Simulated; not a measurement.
# Cu2GeAgSe4, r2SCAN +U: a self-consistent calculation at fixed positions

Program: an electronic-structure code (development build), plane waves with its own PAW datasets. The cell is a known structure type with other elements put in, then strained and with its atoms displaced. It was generated, and needn't be a real material.

## Input

Lengths are in Å, energies in eV and positions fractional. Keys for the starting density, mixing and convergence are left out.

```yaml
crystal:
  lattice:
    - [0.043931, 5.776492, -0.076166]
    - [5.681182, 0.043931, 0.035425]
    - [2.827685, 2.985188, -5.610714]
  atoms:
    - { symbol: Cu, position: [0.277035, 0.750114, 0.479626] }
    - { symbol: Cu, position: [0.760907, 0.27069, 0.521186] }
    - { symbol: Ge, position: [0.544961, 0.522394, 0.980571] }
    - { symbol: Ag, position: [0.016273, 0.024919, 0.96731] }
    - { symbol: Se, position: [0.393557, 0.379427, 0.761507] }
    - { symbol: Se, position: [0.601758, 0.142597, 0.247647] }
    - { symbol: Se, position: [0.90676, 0.876146, 0.702859] }
    - { symbol: Se, position: [0.145986, 0.60591, 0.219007] }
kpoints:
  mp_grid: { grid: [4, 4, 3], shift: [0.0, 0.5, 0.5] }
magnetization:
  spin_polarized: true
scf:
  occupations: { method: fermi_dirac, width: 0.0644 }
hamiltonian:
  pseudopotentials: { kind: paw }
  xc: r2scan
  hubbard:
    projectors: all-electron-ortho-atomic
    sites: [{ species: Cu, l: d, u_eff: 1.02 }]
    double_counting: amf
basis:
  ecutwfc: 500
```

## Result

- Free energy: -47083.3780 eV per cell, -5885.4223 eV per atom (its zero depends on the PAW datasets)
- Energy extrapolated to zero smearing: -47083.3431 eV per cell
- Valence electrons: 135
- k-points at the start of the run: 24
- Spin: collinear, with every site's spin moment under 0.01 μB

Electrons near each atom are the smooth valence density's integral over a sphere (radii in Å: Cu 1.40, Ge 1.40, Ag 1.40, Se 1.40). The spheres may overlap, only waves up to 11 Å⁻¹ are summed, and the values aren't ionic charges.

| Atom | Electrons |
|---|---|
| Cu 1 | 18.48 |
| Cu 2 | 18.52 |
| Ge 3 | 13.11 |
| Ag 4 | 18.14 |
| Se 5 | 15.19 |
| Se 6 | 15.11 |
| Se 7 | 15.18 |
| Se 8 | 15.12 |

Long-wave Fourier components of the smooth valence density, as its integral over the cell times exp(-iG·r), in electrons:

| h k l | d, Å | Re | Im |
|---|---|---|---|
| 0 0 1 | 5.588 | -6.22 | 4.55 |
| 1 0 1 | 5.187 | -2.22 | 2.07 |
| 0 1 0 | 5.090 | -0.33 | -2.80 |
| 1 0 0 | 5.075 | 1.03 | -1.82 |
| 0 1 1 | 5.038 | 3.21 | -0.05 |
| 1 1 1 | 4.081 | -5.96 | 6.48 |
| 1 -1 0 | 4.018 | -5.87 | -2.64 |
| 1 1 2 | 3.311 | 57.9 | -49.3 |
| 1 -1 1 | 3.306 | 51.6 | 47.1 |
| 1 1 0 | 3.281 | 55.6 | 32.5 |
| 1 -1 -1 | 3.220 | 44.0 | -48.7 |
| 1 0 2 | 3.170 | 13.8 | -1.90 |
| 0 1 -1 | 3.134 | -1.80 | -4.76 |
| 0 1 2 | 3.097 | 3.78 | 3.89 |

This state isn't known to be the ground state.
